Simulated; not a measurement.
# BaPtGe3, r2SCAN: a self-consistent calculation at fixed positions

Program: an electronic-structure code (development build), plane waves with its own PAW datasets. The cell matches entry 8102935 of the Crystallography Open Database, at 1.032 times its volume per atom.

## Input

Lengths are in Å, energies in eV and positions fractional. Keys for the starting density, mixing and convergence are left out.

```yaml
crystal:
  lattice:
    - [0.0, 4.611551, 0.0]
    - [4.611551, 0.0, 0.0]
    - [2.305776, 2.305776, -5.170816]
  atoms:
    - { symbol: Ba, position: [0.0, 0.0, 0.0] }
    - { symbol: Pt, position: [0.6479, 0.6479, 0.7042] }
    - { symbol: Ge, position: [0.4004, 0.4004, 0.1992] }
    - { symbol: Ge, position: [0.7537, 0.2537, 0.4926] }
    - { symbol: Ge, position: [0.2537, 0.7537, 0.4926] }
kpoints:
  mp_grid: { grid: [4, 4, 4], shift: [0.0, 0.0, 0.0] }
magnetization:
  spin_polarized: false
scf:
  occupations: { method: fermi_dirac }
  lower_state_search: "off"
hamiltonian:
  pseudopotentials: { kind: paw }
  xc: r2scan
basis:
  ecutwfc: 500
```

## Result

- Free energy: -31413.4439 eV per cell, -6282.6888 eV per atom (its zero depends on the PAW datasets)
- Energy extrapolated to zero smearing: -31413.4199 eV per cell
- Valence electrons: 70
- k-points at the start of the run: 13
- Spin: not polarised

Electrons near each atom are the smooth valence density's integral over a sphere (radii in Å: Ba 1.40, Pt 1.40, Ge 1.40). The spheres may overlap, only waves up to 11 Å⁻¹ are summed, and the values aren't ionic charges.

| Atom | Electrons |
|---|---|
| Ba 1 | 7.36 |
| Pt 2 | 17.19 |
| Ge 3 | 12.93 |
| Ge 4 | 12.98 |
| Ge 5 | 12.98 |

Long-wave Fourier components of the smooth valence density, as its integral over the cell times exp(-iG·r), in electrons:

| h k l | d, Å | Re | Im |
|---|---|---|---|
| 0 0 1 | 5.171 | -18.0 | 1.86 |
| 0 1 0 | 4.212 | -12.0 | 4.47 |
| 0 1 1 | 4.212 | -12.0 | -4.47 |
| 1 0 0 | 4.212 | -12.0 | 4.47 |
| 1 0 1 | 4.212 | -12.0 | -4.47 |
| 1 1 1 | 3.261 | 5.46 | 0.00 |
| 1 -1 0 | 3.261 | 5.46 | 0.00 |
| 0 1 2 | 2.761 | 15.0 | 5.34 |
| 0 1 -1 | 2.761 | 15.0 | -5.34 |
| 1 0 2 | 2.761 | 15.0 | 5.34 |
| 1 0 -1 | 2.761 | 15.0 | -5.34 |
| 1 1 0 | 2.758 | 21.2 | -1.69 |
| 1 -1 1 | 2.758 | 21.2 | 1.69 |
| 1 -1 -1 | 2.758 | 21.2 | -1.69 |

This state isn't known to be the ground state.
